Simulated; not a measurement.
# TlHgF3O6, PBE: a self-consistent calculation at fixed positions

Program: an electronic-structure code (development build), plane waves with its own PAW datasets. The cell is a known structure type with other elements put in, then strained and with its atoms displaced. It was generated, and needn't be a real material.

## Input

Lengths are in Å, energies in eV and positions fractional. Keys for the starting density, mixing and convergence are left out.

```yaml
crystal:
  lattice:
    - [5.464871, -0.009844, -0.001593]
    - [-0.009844, 5.484058, 0.011903]
    - [-0.001593, 0.011903, 5.510665]
  atoms:
    - { symbol: Tl, position: [0.001135, 0.004302, 0.998966] }
    - { symbol: Hg, position: [0.495582, 0.495426, 0.496251] }
    - { symbol: F, position: [0.996231, 0.496898, 0.496216] }
    - { symbol: F, position: [0.506502, 0.996684, 0.498678] }
    - { symbol: F, position: [0.502704, 0.50267, 0.999459] }
    - { symbol: O, position: [0.990672, 0.221819, 0.498161] }
    - { symbol: O, position: [0.994164, 0.759829, 0.507732] }
    - { symbol: O, position: [0.507983, 0.997095, 0.231631] }
    - { symbol: O, position: [0.50149, 0.990778, 0.761905] }
    - { symbol: O, position: [0.253131, 0.498228, 0.006707] }
    - { symbol: O, position: [0.765731, 0.486427, 0.997484] }
kpoints:
  mp_grid: { grid: [4, 4, 3], shift: [0.0, 0.0, 0.0] }
magnetization:
  spin_polarized: false
scf:
  occupations: { method: fermi_dirac }
  lower_state_search: "off"
hamiltonian:
  pseudopotentials: { kind: paw }
  xc: pbe
basis:
  ecutwfc: 420
```

## Result

- Free energy: -31049.2472 eV per cell, -2822.6588 eV per atom (its zero depends on the PAW datasets)
- Energy extrapolated to zero smearing: -31048.9787 eV per cell
- Valence electrons: 90
- k-points at the start of the run: 26
- Spin: not polarised

Electrons near each atom are the smooth valence density's integral over a sphere (radii in Å: Tl 1.40, Hg 1.40, F 0.96, O 0.95). The spheres may overlap, only waves up to 11 Å⁻¹ are summed, and the values aren't ionic charges.

| Atom | Electrons |
|---|---|
| Tl 1 | 10.95 |
| Hg 2 | 18.27 |
| F 3 | 6.81 |
| F 4 | 6.83 |
| F 5 | 6.97 |
| O 6 | 5.36 |
| O 7 | 5.43 |
| O 8 | 5.39 |
| O 9 | 5.42 |
| O 10 | 5.55 |
| O 11 | 5.43 |

Long-wave Fourier components of the smooth valence density, as its integral over the cell times exp(-iG·r), in electrons:

| h k l | d, Å | Re | Im |
|---|---|---|---|
| 0 0 1 | 5.511 | -12.0 | -0.44 |
| 0 1 0 | 5.484 | -11.6 | -0.69 |
| 1 0 0 | 5.465 | -12.5 | 0.80 |
| 0 1 1 | 3.896 | 7.03 | 0.43 |
| 1 0 -1 | 3.881 | 7.26 | -0.83 |
| 1 0 1 | 3.879 | 7.06 | 0.08 |
| 0 1 -1 | 3.879 | 8.01 | -0.82 |
| 1 -1 0 | 3.878 | 8.00 | 1.25 |
| 1 1 0 | 3.864 | 8.86 | 0.23 |
| 1 -1 -1 | 3.177 | 7.19 | 0.05 |
| 1 1 1 | 3.168 | 8.57 | -1.26 |
| 1 -1 1 | 3.166 | 8.24 | -0.10 |
| 1 1 -1 | 3.160 | 7.83 | -1.11 |
| 0 0 2 | 2.755 | 40.5 | 0.16 |

This state isn't known to be the ground state.
